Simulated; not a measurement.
# Bi2O4Br, r2SCAN: a self-consistent calculation at fixed positions

Program: an electronic-structure code (development build), plane waves with its own PAW datasets. The cell is a crystal's, with a point defect. It was generated, and needn't be a real material.

## Input

Lengths are in Å, energies in eV and positions fractional. Keys for the starting density, mixing and convergence are left out.

```yaml
crystal:
  lattice:
    - [3.764184, -0.061995, 0.001243]
    - [-0.061995, 3.775506, 0.038392]
    - [0.002943, 0.090931, 8.869447]
  atoms:
    - { symbol: Bi, position: [0.492219, 0.47357, 0.724136] }
    - { symbol: Bi, position: [0.510558, 0.501088, 0.272293] }
    - { symbol: O, position: [0.478522, 0.014724, 0.852705] }
    - { symbol: O, position: [0.022797, 0.511095, 0.856762] }
    - { symbol: O, position: [0.48673, 0.020859, 0.156221] }
    - { symbol: O, position: [0.019214, 0.512791, 0.154029] }
    - { symbol: Br, position: [0.995886, 0.004621, 0.500745] }
kpoints:
  mp_grid: { grid: [5, 5, 2], shift: [0.5, 0.5, 0.0] }
magnetization:
  spin_polarized: false
scf:
  occupations: { method: fermi_dirac }
  lower_state_search: "off"
hamiltonian:
  pseudopotentials: { kind: paw }
  xc: r2scan
basis:
  ecutwfc: 500
```

## Result

- Free energy: -29880.3784 eV per cell, -4268.6255 eV per atom (its zero depends on the PAW datasets)
- Energy extrapolated to zero smearing: -29880.2900 eV per cell
- Valence electrons: 61
- k-points at the start of the run: 26
- Spin: not polarised

Electrons near each atom are the smooth valence density's integral over a sphere (radii in Å: Bi 1.40, O 0.95, Br 1.40). The spheres may overlap, only waves up to 11 Å⁻¹ are summed, and the values aren't ionic charges.

| Atom | Electrons |
|---|---|
| Bi 1 | 12.81 |
| Bi 2 | 12.84 |
| O 3 | 5.48 |
| O 4 | 5.44 |
| O 5 | 5.51 |
| O 6 | 5.50 |
| Br 7 | 6.12 |

Long-wave Fourier components of the smooth valence density, as its integral over the cell times exp(-iG·r), in electrons:

| h k l | d, Å | Re | Im |
|---|---|---|---|
| 0 0 1 | 8.868 | 3.38 | -0.44 |
| 0 0 2 | 4.434 | -22.0 | -0.11 |
| 0 1 0 | 3.773 | -14.8 | -1.97 |
| 1 0 0 | 3.763 | -14.9 | -2.10 |
| 0 1 1 | 3.498 | 0.46 | 0.33 |
| 1 0 1 | 3.465 | 0.65 | -1.49 |
| 1 0 -1 | 3.462 | -1.84 | -1.45 |
| 0 1 -1 | 3.447 | -2.25 | -0.07 |
| 0 0 3 | 2.956 | -12.3 | 1.82 |
| 0 1 2 | 2.903 | 16.2 | 1.41 |
| 1 0 2 | 2.871 | 17.3 | 0.86 |
| 1 0 -2 | 2.867 | 17.1 | 0.27 |
| 0 1 -2 | 2.845 | 16.8 | 0.88 |
| 1 -1 0 | 2.709 | 0.08 | -2.43 |

This state isn't known to be the ground state.
